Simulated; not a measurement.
# Fe2F4, r2SCAN: a self-consistent calculation at fixed positions

Program: an electronic-structure code (development build), plane waves with its own PAW datasets. The cell is a known structure type with other elements put in, at an estimated volume. It was generated, and needn't be a real material.

## Input

Lengths are in Å, energies in eV and positions fractional. Keys for the starting density, mixing and convergence are left out.

```yaml
crystal:
  lattice:
    - [4.89403747, 0.0, 0.0]
    - [0.0, 4.89403747, 0.0]
    - [0.0, 0.0, 3.21710373]
  atoms:
    - { symbol: Fe, position: [0.0, 0.0, 0.0], spin: 4.0 }
    - { symbol: Fe, position: [0.5, 0.5, 0.5], spin: -4.0 }
    - { symbol: F, position: [0.304, 0.304, 0.0] }
    - { symbol: F, position: [0.696, 0.696, 0.0] }
    - { symbol: F, position: [0.804, 0.196, 0.5] }
    - { symbol: F, position: [0.196, 0.804, 0.5] }
kpoints:
  mp_grid: { grid: [4, 4, 6], shift: [0.5, 0.5, 0.0] }
magnetization:
  spin_polarized: true
scf:
  occupations: { method: fermi_dirac, width: 0.059 }
hamiltonian:
  pseudopotentials: { kind: paw }
  xc: r2scan
basis:
  ecutwfc: 500
```

## Result

- Free energy: -12213.2272 eV per cell, -2035.5379 eV per atom (its zero depends on the PAW datasets)
- Energy extrapolated to zero smearing: -12213.2272 eV per cell
- Valence electrons: 60
- k-points at the start of the run: 24
- Spin: collinear
- Total spin moment of the cell: about 0.0 μB

Electrons near each atom are the smooth valence density's integral over a sphere (radii in Å: Fe 1.40, F 0.96). The spheres may overlap, only waves up to 11 Å⁻¹ are summed, and the values aren't ionic charges. The spin moments are the program's own, from other spheres that don't overlap.

| Atom | Electrons | Spin moment, μB |
|---|---|---|
| Fe 1 | 15.18 | 3.49 |
| Fe 2 | 15.18 | -3.49 |
| F 3 | 6.75 | -0.02 |
| F 4 | 6.75 | -0.02 |
| F 5 | 6.75 | 0.02 |
| F 6 | 6.75 | 0.02 |

Long-wave Fourier components of the smooth valence density, as its integral over the cell times exp(-iG·r), in electrons:

| h k l | d, Å | Re | Im |
|---|---|---|---|
| 1 1 0 | 3.461 | 26.7 | 0.00 |
| 1 -1 0 | 3.461 | 26.7 | 0.00 |
| 0 1 1 | 2.688 | 14.3 | 0.00 |
| 0 1 -1 | 2.688 | 14.3 | 0.00 |
| 1 0 1 | 2.688 | 14.3 | 0.00 |
| 1 0 -1 | 2.688 | 14.3 | 0.00 |
| 0 2 0 | 2.447 | 5.06 | 0.00 |
| 2 0 0 | 2.447 | 5.06 | 0.00 |
| 1 1 1 | 2.356 | -16.5 | 0.00 |
| 1 1 -1 | 2.356 | -16.5 | 0.00 |
| 1 -1 1 | 2.356 | 16.5 | 0.00 |
| 1 -1 -1 | 2.356 | 16.5 | 0.00 |
| 1 2 0 | 2.189 | 10.6 | 0.00 |
| 1 -2 0 | 2.189 | -10.6 | 0.00 |

This state isn't known to be the ground state.
